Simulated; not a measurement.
# DyS, PBE: a self-consistent calculation at fixed positions

Program: an electronic-structure code (development build), plane waves with its own PAW datasets. The cell is a known structure type with other elements put in, then strained and with its atoms displaced. It was generated, and needn't be a real material.

## Input

Lengths are in Å, energies in eV and positions fractional. Keys for the starting density, mixing and convergence are left out.

```yaml
crystal:
  lattice:
    - [0.065287, 2.935989, 2.858234]
    - [2.886723, 0.029427, 2.894095]
    - [2.926625, 3.011751, -0.010475]
  atoms:
    - { symbol: Dy, position: [0.514999, 0.559909, 0.432004] }
    - { symbol: S, position: [0.972025, 0.991263, 0.056024] }
kpoints:
  mp_grid: { grid: [6, 5, 5], shift: [0.0, 0.5, 0.0] }
magnetization:
  spin_polarized: false
scf:
  occupations: { method: fermi_dirac }
  lower_state_search: "off"
hamiltonian:
  pseudopotentials: { kind: paw }
  xc: pbe
basis:
  ecutwfc: 420
```

## Result

- Free energy: -11507.9416 eV per cell, -5753.9708 eV per atom (its zero depends on the PAW datasets)
- Energy extrapolated to zero smearing: -11507.5551 eV per cell
- Valence electrons: 26
- k-points at the start of the run: 76
- Spin: not polarised

Electrons near each atom are the smooth valence density's integral over a sphere (radii in Å: Dy 1.40, S 1.32). The spheres may overlap, only waves up to 11 Å⁻¹ are summed, and the values aren't ionic charges.

| Atom | Electrons |
|---|---|
| Dy 1 | 17.94 |
| S 2 | 5.44 |

Long-wave Fourier components of the smooth valence density, as its integral over the cell times exp(-iG·r), in electrons:

| h k l | d, Å | Re | Im |
|---|---|---|---|
| 0 0 1 | 3.400 | -9.51 | -6.89 |
| 1 1 1 | 3.385 | -10.5 | 0.20 |
| 0 1 0 | 3.340 | -9.51 | 5.22 |
| 1 0 0 | 3.286 | -10.4 | 1.83 |
| 1 0 1 | 2.957 | 14.5 | 3.65 |
| 1 1 0 | 2.881 | 13.4 | -5.01 |
| 0 1 1 | 2.873 | 14.7 | -0.11 |
| 1 1 2 | 2.099 | 9.46 | 3.00 |
| 0 1 -1 | 2.080 | 7.23 | -6.20 |
| 2 1 1 | 2.047 | 9.75 | -1.17 |
| 1 2 1 | 2.044 | 9.03 | -3.70 |
| 1 0 -1 | 2.025 | 8.40 | -3.98 |
| 1 -1 0 | 2.024 | 9.34 | 2.57 |
| 1 0 2 | 1.799 | -5.19 | -5.45 |

This state isn't known to be the ground state.
